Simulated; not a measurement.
# Ba2BiSiH6, B3LYP5: a self-consistent calculation at fixed positions

Program: an electronic-structure code (development build), plane waves with its own PAW datasets. The cell is a known structure type with other elements put in, at an estimated volume. It was generated, and needn't be a real material.

## Input

Lengths are in Å, energies in eV and positions fractional. Keys for the starting density, mixing and convergence are left out.

```yaml
crystal:
  lattice:
    - [0.0, 4.112446, 4.112446]
    - [4.112446, 0.0, 4.112446]
    - [4.112446, 4.112446, 0.0]
  atoms:
    - { symbol: Ba, position: [0.25, 0.25, 0.25] }
    - { symbol: Ba, position: [0.75, 0.75, 0.75] }
    - { symbol: Bi, position: [0.0, 0.0, 0.0] }
    - { symbol: Si, position: [0.5, 0.5, 0.5] }
    - { symbol: H, position: [0.754, 0.246, 0.246] }
    - { symbol: H, position: [0.246, 0.754, 0.246] }
    - { symbol: H, position: [0.246, 0.754, 0.754] }
    - { symbol: H, position: [0.754, 0.246, 0.754] }
    - { symbol: H, position: [0.246, 0.246, 0.754] }
    - { symbol: H, position: [0.754, 0.754, 0.246] }
kpoints:
  mp_grid: { grid: [2, 2, 2], shift: [0, 0, 0] }
magnetization:
  spin_polarized: false
scf:
  occupations: { method: fermi_dirac }
hamiltonian:
  pseudopotentials: { kind: paw }
  xc: b3lyp5
basis:
  ecutwfc: 420
```

## Result

The hybrid ran on the mesh above. Its free energy and density were then corrected to a 4×4×4 mesh, by adding the change that a BLYP run showed between the two meshes.

- Free energy: -25051.8350 eV per cell, -2505.1835 eV per atom (its zero depends on the PAW datasets)
- Valence electrons: 45
- k-points at the start of the run: 3
- Spin: not polarised

Electrons near each atom are the smooth valence density's integral over a sphere (radii in Å: Ba 1.40, Bi 1.40, Si 1.40, H 0.66). The spheres may overlap, only waves up to 11 Å⁻¹ are summed, and the values aren't ionic charges.

| Atom | Electrons |
|---|---|
| Ba 1 | 7.40 |
| Ba 2 | 7.40 |
| Bi 3 | 13.20 |
| Si 4 | 3.16 |
| H 5 | 0.64 |
| H 6 | 0.64 |
| H 7 | 0.64 |
| H 8 | 0.64 |
| H 9 | 0.64 |
| H 10 | 0.64 |

Long-wave Fourier components of the smooth valence density, as its integral over the cell times exp(-iG·r), in electrons:

| h k l | d, Å | Re | Im |
|---|---|---|---|
| 0 0 1 | 4.749 | 8.93 | 0.00 |
| 0 1 0 | 4.749 | 8.93 | 0.00 |
| 1 0 0 | 4.749 | 8.93 | 0.00 |
| 1 1 1 | 4.749 | 8.93 | 0.00 |
| 0 1 1 | 4.112 | 3.56 | 0.00 |
| 1 0 1 | 4.112 | 3.56 | 0.00 |
| 1 1 0 | 4.112 | 3.56 | 0.00 |
| 0 1 -1 | 2.908 | 13.7 | 0.00 |
| 1 0 -1 | 2.908 | 13.7 | 0.00 |
| 1 1 2 | 2.908 | 13.7 | 0.00 |
| 1 2 1 | 2.908 | 13.7 | 0.00 |
| 1 -1 0 | 2.908 | 13.7 | 0.00 |
| 2 1 1 | 2.908 | 13.7 | 0.00 |
| 0 1 2 | 2.480 | 5.77 | 0.00 |

This state isn't known to be the ground state.
